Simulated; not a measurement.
# Fe2N4C2, PBE: a self-consistent calculation at fixed positions

Program: an electronic-structure code (development build), plane waves with its own PAW datasets. The cell is strained, with displaced atoms. It was generated, and needn't be a real material.

## Input

Lengths are in Å, energies in eV and positions fractional. Keys for the starting density, mixing and convergence are left out.

```yaml
crystal:
  lattice:
    - [1.590686, 2.840999, -0.036564]
    - [-1.607516, 2.850716, -0.023713]
    - [-0.036958, -0.100082, 9.321556]
  atoms:
    - { symbol: Fe, position: [0.998889, 0.036115, 0.501655] }
    - { symbol: Fe, position: [0.020633, 0.990491, 0.997766] }
    - { symbol: "N", position: [0.739429, 0.60074, 0.374775] }
    - { symbol: "N", position: [0.387732, 0.342565, 0.882364] }
    - { symbol: "N", position: [0.610389, 0.722391, 0.118454] }
    - { symbol: "N", position: [0.293477, 0.330327, 0.621773] }
    - { symbol: C, position: [0.671125, 0.711962, 0.251098] }
    - { symbol: C, position: [0.30463, 0.400486, 0.746873] }
kpoints:
  mp_grid: { grid: [6, 6, 2], shift: [0.0, 0.0, 0.5] }
magnetization:
  spin_polarized: false
scf:
  occupations: { method: fermi_dirac }
  lower_state_search: "off"
hamiltonian:
  pseudopotentials: { kind: paw }
  xc: pbe
basis:
  ecutwfc: 420
```

## Result

- Free energy: -10994.5513 eV per cell, -1374.3189 eV per atom (its zero depends on the PAW datasets)
- Energy extrapolated to zero smearing: -10994.4084 eV per cell
- Valence electrons: 60
- k-points at the start of the run: 36
- Spin: not polarised

Electrons near each atom are the smooth valence density's integral over a sphere (radii in Å: Fe 1.40, N 1.02, C 1.06). The spheres may overlap, only waves up to 11 Å⁻¹ are summed, and the values aren't ionic charges.

| Atom | Electrons |
|---|---|
| Fe 1 | 15.64 |
| Fe 2 | 15.70 |
| N 3 | 5.39 |
| N 4 | 5.22 |
| N 5 | 5.29 |
| N 6 | 5.41 |
| C 7 | 5.30 |
| C 8 | 5.21 |

Long-wave Fourier components of the smooth valence density, as the integral over the cell of the density times exp(-iG·r), in electrons:

| h k l | d, Å | Re | Im |
|---|---|---|---|
| 0 0 1 | 9.320 | 0.14 | 0.28 |
| 0 0 2 | 4.660 | 22.2 | 0.03 |
| 0 0 3 | 3.107 | 0.71 | 1.04 |
| 1 1 0 | 2.845 | 13.7 | -2.69 |
| 0 1 0 | 2.795 | 13.1 | -1.49 |
| 1 0 0 | 2.781 | 14.2 | -1.37 |
| 1 1 -1 | 2.738 | 12.1 | 0.61 |
| 1 1 1 | 2.705 | -8.71 | 3.75 |
| 0 1 -1 | 2.680 | -8.41 | 4.95 |
| 1 0 -1 | 2.678 | -13.1 | -1.63 |
| 0 1 1 | 2.675 | 11.3 | 3.26 |
| 1 0 1 | 2.652 | 7.44 | -1.37 |
| 1 1 -2 | 2.452 | 22.0 | -4.84 |
| 1 0 -2 | 2.406 | 22.6 | -1.93 |

This state isn't known to be the ground state. Spin polarisation was switched off, and a magnetic state may lie much lower.
